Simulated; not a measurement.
# Ag4Y4Mg2, a composed functional: a self-consistent calculation at fixed positions

Program: an electronic-structure code (development build), plane waves with its own PAW datasets. The cell is a known structure type with other elements put in, at an estimated volume. It was generated, and needn't be a real material.

## Input

Lengths are in Å, energies in eV and positions fractional. Keys for the starting density, mixing and convergence are left out.

```yaml
crystal:
  lattice:
    - [7.908912, 0.0, 0.0]
    - [0.0, 7.908912, 0.0]
    - [0.0, 0.0, 3.957102]
  atoms:
    - { symbol: Ag, position: [0.3805, 0.8805, 0.0] }
    - { symbol: Ag, position: [0.1195, 0.3805, 0.0] }
    - { symbol: Ag, position: [0.6195, 0.1195, 0.0] }
    - { symbol: Ag, position: [0.8805, 0.6195, 0.0] }
    - { symbol: "Y", position: [0.17368, 0.67368, 0.5] }
    - { symbol: "Y", position: [0.32632, 0.17368, 0.5] }
    - { symbol: "Y", position: [0.82632, 0.32632, 0.5] }
    - { symbol: "Y", position: [0.67368, 0.82632, 0.5] }
    - { symbol: Mg, position: [0.0, 0.0, 0.0] }
    - { symbol: Mg, position: [0.5, 0.5, 0.0] }
kpoints:
  mp_grid: { grid: [1, 1, 3], shift: [0, 0, 0] }
magnetization:
  spin_polarized: false
scf:
  occupations: { method: fermi_dirac, width: 0.039 }
hamiltonian:
  pseudopotentials: { kind: paw }
  xc: { exchange: pbesol, correlation: pbesol, exx: { coeff: 0.245 } }
basis:
  ecutwfc: 420
```

## Result

The hybrid ran on the mesh above. Its free energy and density were then corrected to a 3×3×5 mesh, by adding the change that a PBEsol run showed between the two meshes.

- Free energy: -49257.9963 eV per cell, -4925.7996 eV per atom (its zero depends on the PAW datasets)
- Valence electrons: 140
- k-points at the start of the run: 2
- Spin: not polarised

Electrons near each atom are the smooth valence density's integral over a sphere (radii in Å: Ag 1.40, Y 1.40, Mg 1.40). The spheres may overlap, only waves up to 11 Å⁻¹ are summed, and the values aren't ionic charges.

| Atom | Electrons |
|---|---|
| Ag 1 | 18.24 |
| Ag 2 | 18.24 |
| Ag 3 | 18.24 |
| Ag 4 | 18.24 |
| Y 5 | 8.72 |
| Y 6 | 8.72 |
| Y 7 | 8.72 |
| Y 8 | 8.72 |
| Mg 9 | 8.84 |
| Mg 10 | 8.84 |

Long-wave Fourier components of the smooth valence density, as its integral over the cell times exp(-iG·r), in electrons:

| h k l | d, Å | Re | Im |
|---|---|---|---|
| 1 1 0 | 5.592 | -25.4 | 0.00 |
| 1 -1 0 | 5.592 | -25.4 | 0.00 |
| 0 0 1 | 3.957 | 48.4 | 0.00 |
| 0 2 0 | 3.954 | 4.52 | 0.00 |
| 2 0 0 | 3.954 | 4.52 | 0.00 |
| 1 2 0 | 3.537 | 20.5 | 0.00 |
| 1 -2 0 | 3.537 | -20.5 | 0.00 |
| 2 1 0 | 3.537 | -20.5 | 0.00 |
| 2 -1 0 | 3.537 | 20.5 | 0.00 |
| 1 1 1 | 3.230 | -8.94 | 0.00 |
| 1 1 -1 | 3.230 | -8.94 | 0.00 |
| 1 -1 1 | 3.230 | -8.94 | 0.00 |
| 1 -1 -1 | 3.230 | -8.94 | 0.00 |
| 0 2 1 | 2.797 | 27.8 | 0.00 |

This state isn't known to be the ground state.
